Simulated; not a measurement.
# SnS2, r2SCAN: a self-consistent calculation at fixed positions

Program: an electronic-structure code (development build), plane waves with its own PAW datasets. The cell matches entry 7038074 of the Crystallography Open Database, at 1.018 times its volume per atom.

## Input

Lengths are in Å, energies in eV and positions fractional. Keys for the starting density, mixing and convergence are left out.

```yaml
crystal:
  lattice:
    - [3.59748785, 0.0, 0.0]
    - [-1.79874392, 3.11551943, 0.0]
    - [0.0, 0.0, 5.42449588]
  atoms:
    - { symbol: Sn, position: [0.0, 0.0, 0.0] }
    - { symbol: S, position: [0.6667, 0.3333, 0.7299] }
    - { symbol: S, position: [0.3333, 0.6667, 0.2701] }
kpoints:
  mp_grid: { grid: [6, 6, 4], shift: [0.0, 0.0, 0.5] }
magnetization:
  spin_polarized: false
scf:
  occupations: { method: gaussian, width: 0.0573 }
  lower_state_search: "off"
hamiltonian:
  pseudopotentials: { kind: paw }
  xc: r2scan
basis:
  ecutwfc: 500
```

## Result

- Free energy: -7851.5373 eV per cell, -2617.1791 eV per atom (its zero depends on the PAW datasets)
- Energy extrapolated to zero smearing: -7851.5373 eV per cell
- Valence electrons: 26
- k-points at the start of the run: 42
- Spin: not polarised

Electrons near each atom are the smooth valence density's integral over a sphere (radii in Å: Sn 1.40, S 1.32). The spheres may overlap, only waves up to 11 Å⁻¹ are summed, and the values aren't ionic charges.

| Atom | Electrons |
|---|---|
| Sn 1 | 12.30 |
| S 2 | 5.38 |
| S 3 | 5.38 |

Long-wave Fourier components of the smooth valence density, as its integral over the cell times exp(-iG·r), in electrons:

| h k l | d, Å | Re | Im |
|---|---|---|---|
| 0 0 1 | 5.425 | 10.2 | 0.00 |
| 0 1 0 | 3.115 | 5.52 | 0.00 |
| 1 0 0 | 3.115 | 5.52 | 0.00 |
| 1 -1 0 | 3.115 | 5.52 | 0.00 |
| 0 0 2 | 2.712 | 3.23 | 0.00 |
| 0 1 1 | 2.702 | 11.3 | 0.00 |
| 0 1 -1 | 2.702 | 3.86 | 0.00 |
| 1 0 1 | 2.702 | 3.86 | 0.00 |
| 1 0 -1 | 2.702 | 11.3 | 0.00 |
| 1 -1 1 | 2.702 | 11.3 | 0.00 |
| 1 -1 -1 | 2.702 | 3.87 | 0.00 |
| 0 1 2 | 2.046 | 6.03 | 0.00 |
| 0 1 -2 | 2.046 | 6.54 | 0.00 |
| 1 0 2 | 2.046 | 6.54 | 0.00 |

This state isn't known to be the ground state.
